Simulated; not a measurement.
# Tl2Au2P2S6, PBE: a self-consistent calculation at fixed positions

Program: an electronic-structure code (development build), plane waves with its own PAW datasets. The cell is a known structure type with other elements put in, then strained and with its atoms displaced. It was generated, and needn't be a real material.

## Input

Lengths are in Å, energies in eV and positions fractional. Keys for the starting density, mixing and convergence are left out.

```yaml
crystal:
  lattice:
    - [5.809575, 3.243266, -0.103327]
    - [5.945414, -3.47524, 0.153925]
    - [-1.821725, -3.064344, -6.902179]
  atoms:
    - { symbol: Tl, position: [0.101911, 0.274806, 0.765873] }
    - { symbol: Tl, position: [0.973132, 0.703494, 0.236578] }
    - { symbol: Au, position: [0.258066, 0.753777, 0.011168] }
    - { symbol: Au, position: [0.760664, 0.263814, 0.005366] }
    - { symbol: P, position: [0.327438, 0.081246, 0.294959] }
    - { symbol: P, position: [0.675436, 0.957513, 0.681823] }
    - { symbol: S, position: [0.462895, 0.189455, 0.186328] }
    - { symbol: S, position: [0.594702, 0.772333, 0.807342] }
    - { symbol: S, position: [0.959913, 0.800402, 0.651349] }
    - { symbol: S, position: [0.532847, 0.657144, 0.326664] }
    - { symbol: S, position: [0.013407, 0.188694, 0.289108] }
    - { symbol: S, position: [0.453772, 0.310862, 0.646855] }
kpoints:
  mp_grid: { grid: [4, 3, 3], shift: [0.5, 0.0, 0.0] }
magnetization:
  spin_polarized: false
scf:
  occupations: { method: fermi_dirac, width: 0.0164 }
  lower_state_search: "off"
hamiltonian:
  pseudopotentials: { kind: paw }
  xc: pbe
basis:
  ecutwfc: 420
```

## Result

- Free energy: -56108.9077 eV per cell, -4675.7423 eV per atom (its zero depends on the PAW datasets)
- Energy extrapolated to zero smearing: -56108.9077 eV per cell
- Valence electrons: 110
- k-points at the start of the run: 18
- Spin: not polarised

Electrons near each atom are the smooth valence density's integral over a sphere (radii in Å: Tl 1.40, Au 1.40, P 1.39, S 1.32). The spheres may overlap, only waves up to 11 Å⁻¹ are summed, and the values aren't ionic charges.

| Atom | Electrons |
|---|---|
| Tl 1 | 11.16 |
| Tl 2 | 11.15 |
| Au 3 | 17.82 |
| Au 4 | 18.02 |
| P 5 | 5.72 |
| P 6 | 5.85 |
| S 7 | 5.64 |
| S 8 | 5.41 |
| S 9 | 5.78 |
| S 10 | 5.27 |
| S 11 | 6.12 |
| S 12 | 5.38 |

Long-wave Fourier components of the smooth valence density, as its integral over the cell times exp(-iG·r), in electrons:

| h k l | d, Å | Re | Im |
|---|---|---|---|
| 0 0 1 | 7.008 | 27.7 | -3.23 |
| 0 1 0 | 5.797 | 2.37 | -1.01 |
| 1 1 0 | 5.669 | 12.7 | -0.18 |
| 1 0 -1 | 5.428 | 2.59 | 0.84 |
| 1 0 0 | 5.174 | 7.05 | -2.47 |
| 1 1 -1 | 5.110 | 25.1 | 0.22 |
| 0 1 1 | 5.029 | 7.10 | 0.16 |
| 0 1 -1 | 4.059 | -9.90 | -1.49 |
| 1 1 1 | 3.932 | 29.0 | -10.7 |
| 1 0 -2 | 3.746 | -10.3 | 3.39 |
| 0 0 2 | 3.504 | -4.24 | -5.17 |
| 1 0 1 | 3.503 | 0.67 | -1.65 |
| 1 2 0 | 3.442 | -13.1 | 2.97 |
| 1 1 -2 | 3.406 | 21.2 | 0.25 |

This state isn't known to be the ground state.
